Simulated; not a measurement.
# Sn4Nd3MgNi4, PBE: a self-consistent calculation at fixed positions

Program: an electronic-structure code (development build), plane waves with its own PAW datasets. The cell is a crystal's, with a point defect. It was generated, and needn't be a real material.

## Input

Lengths are in Å, energies in eV and positions fractional. Keys for the starting density, mixing and convergence are left out.

```yaml
crystal:
  lattice:
    - [7.341757, -0.145262, 0.093351]
    - [-0.089537, 4.406683, -0.037107]
    - [0.098448, -0.063489, 7.730348]
  atoms:
    - { symbol: Sn, position: [0.296452, 0.240386, 0.415833] }
    - { symbol: Sn, position: [0.185362, 0.759115, 0.897753] }
    - { symbol: Sn, position: [0.787562, 0.239058, 0.11162] }
    - { symbol: Sn, position: [0.687705, 0.781296, 0.614569] }
    - { symbol: Nd, position: [0.01536, 0.234639, 0.692906] }
    - { symbol: Mg, position: [0.521373, 0.784915, 0.234541] }
    - { symbol: Nd, position: [0.530382, 0.250685, 0.799813] }
    - { symbol: Nd, position: [0.974496, 0.804109, 0.298695] }
    - { symbol: Ni, position: [0.18843, 0.254616, 0.150772] }
    - { symbol: Ni, position: [0.314808, 0.728414, 0.59612] }
    - { symbol: Ni, position: [0.69932, 0.223344, 0.451864] }
    - { symbol: Ni, position: [0.788893, 0.731948, 0.900596] }
kpoints:
  mp_grid: { grid: [3, 4, 3], shift: [0.5, 0.0, 0.5] }
magnetization:
  spin_polarized: false
scf:
  occupations: { method: fermi_dirac }
  lower_state_search: "off"
hamiltonian:
  pseudopotentials: { kind: paw }
  xc: pbe
basis:
  ecutwfc: 420
```

## Result

- Free energy: -71371.1015 eV per cell, -5947.5918 eV per atom (its zero depends on the PAW datasets)
- Energy extrapolated to zero smearing: -71370.2378 eV per cell
- Valence electrons: 180
- k-points at the start of the run: 19
- Spin: not polarised

Electrons near each atom are the smooth valence density's integral over a sphere (radii in Å: Sn 1.40, Nd 1.40, Mg 1.40, Ni 1.38). The spheres may overlap, only waves up to 11 Å⁻¹ are summed, and the values aren't ionic charges.

| Atom | Electrons |
|---|---|
| Sn 1 | 12.61 |
| Sn 2 | 12.37 |
| Sn 3 | 12.44 |
| Sn 4 | 12.71 |
| Nd 5 | 11.64 |
| Mg 6 | 8.81 |
| Nd 7 | 11.65 |
| Nd 8 | 11.63 |
| Ni 9 | 17.67 |
| Ni 10 | 17.66 |
| Ni 11 | 17.74 |
| Ni 12 | 17.67 |

Long-wave Fourier components of the smooth valence density, as its integral over the cell times exp(-iG·r), in electrons:

| h k l | d, Å | Re | Im |
|---|---|---|---|
| 0 0 1 | 7.728 | -10.6 | 4.34 |
| 1 0 0 | 7.336 | 0.92 | 5.85 |
| 1 0 1 | 5.388 | 12.4 | -2.93 |
| 1 0 -1 | 5.255 | 23.6 | 10.3 |
| 0 1 0 | 4.404 | 8.20 | -2.20 |
| 0 0 2 | 3.864 | 0.09 | -4.23 |
| 0 1 -1 | 3.852 | 21.9 | 11.0 |
| 1 -1 0 | 3.844 | 2.84 | 7.34 |
| 0 1 1 | 3.800 | -30.5 | 0.17 |
| 1 1 0 | 3.711 | -1.06 | 2.42 |
| 2 0 0 | 3.668 | -45.1 | -9.66 |
| 1 -1 1 | 3.479 | 17.5 | -16.5 |
| 1 0 2 | 3.454 | -20.8 | 8.51 |
| 1 -1 -1 | 3.405 | 11.0 | -2.19 |

This state isn't known to be the ground state.
